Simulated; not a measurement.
# Cs2PtF6Na, r2SCAN: a self-consistent calculation at fixed positions

Program: an electronic-structure code (development build), plane waves with its own PAW datasets. The cell is a known structure type with other elements put in, then strained and with its atoms displaced. It was generated, and needn't be a real material.

## Input

Lengths are in Å, energies in eV and positions fractional. Keys for the starting density, mixing and convergence are left out.

```yaml
crystal:
  lattice:
    - [-0.052161, 4.39958, 4.494897]
    - [4.325433, -0.039093, 4.481828]
    - [4.234169, 4.295247, 0.052171]
  atoms:
    - { symbol: Cs, position: [0.232104, 0.286246, 0.238945] }
    - { symbol: Cs, position: [0.754451, 0.774652, 0.749504] }
    - { symbol: Pt, position: [0.966719, 0.990578, 0.04665] }
    - { symbol: F, position: [0.796062, 0.192159, 0.243723] }
    - { symbol: F, position: [0.180617, 0.809035, 0.254942] }
    - { symbol: F, position: [0.177918, 0.801985, 0.795841] }
    - { symbol: F, position: [0.792539, 0.187723, 0.737272] }
    - { symbol: F, position: [0.239463, 0.206826, 0.771954] }
    - { symbol: F, position: [0.809105, 0.732709, 0.249933] }
    - { symbol: Na, position: [0.518118, 0.473807, 0.50867] }
kpoints:
  mp_grid: { grid: [4, 4, 4], shift: [0.0, 0.5, 0.0] }
magnetization:
  spin_polarized: false
scf:
  occupations: { method: fermi_dirac }
  lower_state_search: "off"
hamiltonian:
  pseudopotentials: { kind: paw }
  xc: r2scan
basis:
  ecutwfc: 500
```

## Result

- Free energy: -30259.1215 eV per cell, -3025.9121 eV per atom (its zero depends on the PAW datasets)
- Energy extrapolated to zero smearing: -30259.0594 eV per cell
- Valence electrons: 87
- k-points at the start of the run: 32
- Spin: not polarised

Electrons near each atom are the smooth valence density's integral over a sphere (radii in Å: Cs 1.40, Pt 1.40, F 0.96, Na 1.40). The spheres may overlap, only waves up to 11 Å⁻¹ are summed, and the values aren't ionic charges.

| Atom | Electrons |
|---|---|
| Cs 1 | 6.72 |
| Cs 2 | 6.73 |
| Pt 3 | 18.24 |
| F 4 | 6.95 |
| F 5 | 6.83 |
| F 6 | 6.80 |
| F 7 | 6.74 |
| F 8 | 6.71 |
| F 9 | 6.83 |
| Na 10 | 8.27 |

Long-wave Fourier components of the smooth valence density, as its integral over the cell times exp(-iG·r), in electrons:

| h k l | d, Å | Re | Im |
|---|---|---|---|
| 1 0 0 | 5.120 | 19.4 | 4.25 |
| 0 1 0 | 5.101 | 16.9 | -0.08 |
| 1 1 1 | 5.036 | 9.70 | -0.48 |
| 0 0 1 | 4.958 | 8.79 | -3.89 |
| 1 1 0 | 4.462 | 23.5 | 7.62 |
| 1 0 1 | 4.365 | 23.3 | -7.79 |
| 0 1 1 | 4.304 | 23.7 | 2.35 |
| 2 1 1 | 3.144 | 14.3 | 1.09 |
| 1 -1 0 | 3.117 | 17.3 | -3.64 |
| 1 2 1 | 3.112 | 13.3 | -0.78 |
| 0 1 -1 | 3.097 | 12.6 | 2.71 |
| 1 0 -1 | 3.083 | 12.7 | 4.44 |
| 1 1 2 | 3.015 | 12.5 | -5.32 |
| 2 1 0 | 2.689 | 3.80 | 6.80 |

This state isn't known to be the ground state.
